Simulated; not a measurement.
# Cs4O4Au4, r2SCAN: a self-consistent calculation at fixed positions

Program: an electronic-structure code (development build), plane waves with its own PAW datasets. The cell is a slab in vacuum. It was generated, and needn't be a real material.

## Input

Lengths are in Å, energies in eV and positions fractional. Keys for the starting density, mixing and convergence are left out.

```yaml
crystal:
  lattice:
    - [7.891457, 0.0, 0.0]
    - [-3.696563, -11.25961, 0.0]
    - [0.0, 0.0, 20.46755083]
  atoms:
    - { symbol: Cs, position: [0.146393, 0.266986, 0.45213079] }
    - { symbol: Cs, position: [0.738725, 0.391772, 0.5067921] }
    - { symbol: Cs, position: [0.743462, 0.046202, 0.5200779] }
    - { symbol: Cs, position: [0.146245, 0.923158, 0.46268461] }
    - { symbol: O, position: [0.09658, 0.468801, 0.54387063] }
    - { symbol: O, position: [0.805311, 0.201484, 0.41529151] }
    - { symbol: O, position: [0.802951, 0.848447, 0.42853201] }
    - { symbol: O, position: [0.082562, 0.12182, 0.55414204] }
    - { symbol: Au, position: [0.388287, 0.535654, 0.56524045] }
    - { symbol: Au, position: [0.714698, 0.710974, 0.51057541] }
    - { symbol: Au, position: [0.370483, 0.17009, 0.5847085] }
    - { symbol: Au, position: [0.163956, 0.600766, 0.4554196] }
kpoints:
  mp_grid: { grid: [3, 2, 1], shift: [0.5, 0.5, 0.0] }
magnetization:
  spin_polarized: false
scf:
  occupations: { method: fermi_dirac, width: 0.0718 }
  lower_state_search: "off"
hamiltonian:
  pseudopotentials: { kind: paw }
  xc: r2scan
efield:
  axis: 3
  dipole_correction: true
basis:
  ecutwfc: 500
```

## Result

- Free energy: -77658.4072 eV per cell, -6471.5339 eV per atom (its zero depends on the PAW datasets)
- Energy extrapolated to zero smearing: -77658.2502 eV per cell
- Valence electrons: 136
- k-points at the start of the run: 3
- Spin: not polarised

Electrons near each atom are the smooth valence density's integral over a sphere (radii in Å: Cs 1.40, O 0.95, Au 1.40). The spheres may overlap, only waves up to 11 Å⁻¹ are summed, and the values aren't ionic charges.

| Atom | Electrons |
|---|---|
| Cs 1 | 6.72 |
| Cs 2 | 6.68 |
| Cs 3 | 6.69 |
| Cs 4 | 6.69 |
| O 5 | 5.40 |
| O 6 | 5.38 |
| O 7 | 5.38 |
| O 8 | 5.44 |
| Au 9 | 17.63 |
| Au 10 | 17.61 |
| Au 11 | 17.63 |
| Au 12 | 17.58 |

Long-wave Fourier components of the smooth valence density, as its integral over the cell times exp(-iG·r), in electrons:

| h k l | d, Å | Re | Im |
|---|---|---|---|
| 0 0 1 | 20.468 | -126 | 7.90 |
| 0 1 0 | 11.260 | -16.7 | -1.29 |
| 0 0 2 | 10.234 | 100 | -13.4 |
| 0 1 1 | 9.865 | 24.7 | -3.34 |
| 0 1 -1 | 9.865 | 8.48 | 1.10 |
| 0 1 2 | 7.573 | -30.2 | 11.4 |
| 0 1 -2 | 7.573 | -2.07 | 3.27 |
| 1 0 0 | 7.498 | 1.84 | -13.8 |
| 1 -1 0 | 7.395 | 20.0 | 13.7 |
| 1 0 1 | 7.040 | 6.07 | -3.84 |
| 1 0 -1 | 7.040 | -11.8 | 26.2 |
| 1 -1 1 | 6.955 | -13.5 | -2.45 |
| 1 -1 -1 | 6.955 | -23.4 | -24.3 |
| 0 0 3 | 6.822 | -64.9 | 15.1 |

This state isn't known to be the ground state.
